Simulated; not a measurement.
# Sc4Tl2, a composed functional: a self-consistent calculation at fixed positions

Program: an electronic-structure code (development build), plane waves with its own PAW datasets. The cell is disordered. It was generated, and needn't be a real material.

## Input

Lengths are in Å, energies in eV and positions fractional. Keys for the starting density, mixing and convergence are left out.

```yaml
crystal:
  lattice:
    - [5.712649, 0.015797, -0.075193]
    - [-0.312445, 4.855934, -0.213622]
    - [-0.74202, 0.328909, 5.33402]
  atoms:
    - { symbol: Sc, position: [0.676884, 0.938154, 0.181317] }
    - { symbol: Sc, position: [0.480162, 0.433877, 0.879269] }
    - { symbol: Sc, position: [0.752796, 0.925805, 0.689171] }
    - { symbol: Sc, position: [9.8e-05, 0.436791, 0.098886] }
    - { symbol: Tl, position: [0.222903, 0.918776, 0.904777] }
    - { symbol: Tl, position: [0.304032, 0.106918, 0.441633] }
kpoints:
  mp_grid: { grid: [3, 4, 4], shift: [0.0, 0.5, 0.5] }
magnetization:
  spin_polarized: false
scf:
  occupations: { method: cold, width: 0.0513 }
  lower_state_search: "off"
hamiltonian:
  pseudopotentials: { kind: paw }
  xc:
    exchange: { pbe: { weight: 1.0, kappa: 1.268, mu: 0.1993 } }
    correlation: pbesol
basis:
  ecutwfc: 420
```

## Result

- Free energy: -31414.3287 eV per cell, -5235.7215 eV per atom (its zero depends on the PAW datasets)
- Energy extrapolated to zero smearing: -31414.3282 eV per cell
- Valence electrons: 70
- k-points at the start of the run: 24
- Spin: not polarised

Electrons near each atom are the smooth valence density's integral over a sphere (radii in Å: Sc 1.40, Tl 1.40). The spheres may overlap, only waves up to 11 Å⁻¹ are summed, and the values aren't ionic charges.

| Atom | Electrons |
|---|---|
| Sc 1 | 9.75 |
| Sc 2 | 9.63 |
| Sc 3 | 9.67 |
| Sc 4 | 9.52 |
| Tl 5 | 11.69 |
| Tl 6 | 11.53 |

Long-wave Fourier components of the smooth valence density, as its integral over the cell times exp(-iG·r), in electrons:

| h k l | d, Å | Re | Im |
|---|---|---|---|
| 1 0 0 | 5.639 | -5.59 | -4.31 |
| 0 0 1 | 5.333 | 13.1 | 3.30 |
| 0 1 0 | 4.861 | 16.4 | -1.03 |
| 1 0 -1 | 4.200 | 1.58 | 4.72 |
| 1 -1 0 | 3.791 | 3.09 | -1.30 |
| 0 1 1 | 3.624 | -14.2 | 4.77 |
| 1 0 1 | 3.615 | 4.52 | -4.17 |
| 1 1 0 | 3.581 | -10.8 | 1.49 |
| 0 1 -1 | 3.562 | -5.55 | 2.70 |
| 1 -1 -1 | 3.271 | -11.0 | -6.96 |
| 1 1 -1 | 3.093 | 11.1 | -14.7 |
| 1 -1 1 | 2.936 | -0.97 | 10.2 |
| 1 1 1 | 2.866 | 3.45 | 11.8 |
| 2 0 0 | 2.819 | -9.04 | -1.31 |

This state isn't known to be the ground state.
